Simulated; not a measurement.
# Cl2Gd2C, a composed functional: a self-consistent calculation at fixed positions

Program: an electronic-structure code (development build), plane waves with its own PAW datasets. The cell matches entry 8103850 of the Crystallography Open Database, at 0.969 times its volume per atom.

## Input

Lengths are in Å, energies in eV and positions fractional. Keys for the starting density, mixing and convergence are left out.

```yaml
crystal:
  lattice:
    - [3.72444102, 0.0, 0.0]
    - [-1.86222051, 3.22545717, 0.0]
    - [0.0, 0.0, 9.36162543]
  atoms:
    - { symbol: Cl, position: [0.3333, 0.6667, 0.8343] }
    - { symbol: Cl, position: [0.6667, 0.3333, 0.1657] }
    - { symbol: Gd, position: [0.3333, 0.6667, 0.35475] }
    - { symbol: Gd, position: [0.6667, 0.3333, 0.64525] }
    - { symbol: C, position: [0.0, 0.0, 0.5] }
kpoints:
  mp_grid: { grid: [6, 6, 2], shift: [0.0, 0.0, 0.5] }
magnetization:
  spin_polarized: false
scf:
  occupations: { method: fermi_dirac }
  lower_state_search: "off"
hamiltonian:
  pseudopotentials: { kind: paw }
  xc: { exchange: { slater: 0.72, rpbe: 0.28 }, correlation: vwn5 }
basis:
  ecutwfc: 420
```

## Result

- Free energy: -20778.4988 eV per cell, -4155.6998 eV per atom (its zero depends on the PAW datasets)
- Energy extrapolated to zero smearing: -20777.7000 eV per cell
- Valence electrons: 54
- k-points at the start of the run: 21
- Spin: not polarised

Electrons near each atom are the smooth valence density's integral over a sphere (radii in Å: Cl 1.28, Gd 1.40, C 1.06). The spheres may overlap, only waves up to 11 Å⁻¹ are summed, and the values aren't ionic charges.

| Atom | Electrons |
|---|---|
| Cl 1 | 6.23 |
| Cl 2 | 6.23 |
| Gd 3 | 15.91 |
| Gd 4 | 15.91 |
| C 5 | 3.61 |

Long-wave Fourier components of the smooth valence density, as its integral over the cell times exp(-iG·r), in electrons:

| h k l | d, Å | Re | Im |
|---|---|---|---|
| 0 0 1 | 9.362 | -17.7 | 0.00 |
| 0 0 2 | 4.681 | -8.65 | 0.00 |
| 1 -1 0 | 3.225 | -12.4 | 0.00 |
| 0 1 0 | 3.225 | -12.4 | 0.00 |
| 1 0 0 | 3.225 | -12.4 | 0.00 |
| 0 0 3 | 3.120 | 10.0 | 0.00 |
| 1 -1 1 | 3.050 | 11.5 | 0.00 |
| 1 -1 -1 | 3.050 | -6.96 | 0.00 |
| 0 1 1 | 3.050 | 11.5 | 0.00 |
| 0 1 -1 | 3.050 | -6.97 | 0.00 |
| 1 0 1 | 3.050 | -6.97 | 0.00 |
| 1 0 -1 | 3.050 | 11.5 | 0.00 |
| 1 -1 2 | 2.656 | -14.2 | 0.00 |
| 1 -1 -2 | 2.656 | 26.1 | 0.00 |

This state isn't known to be the ground state.
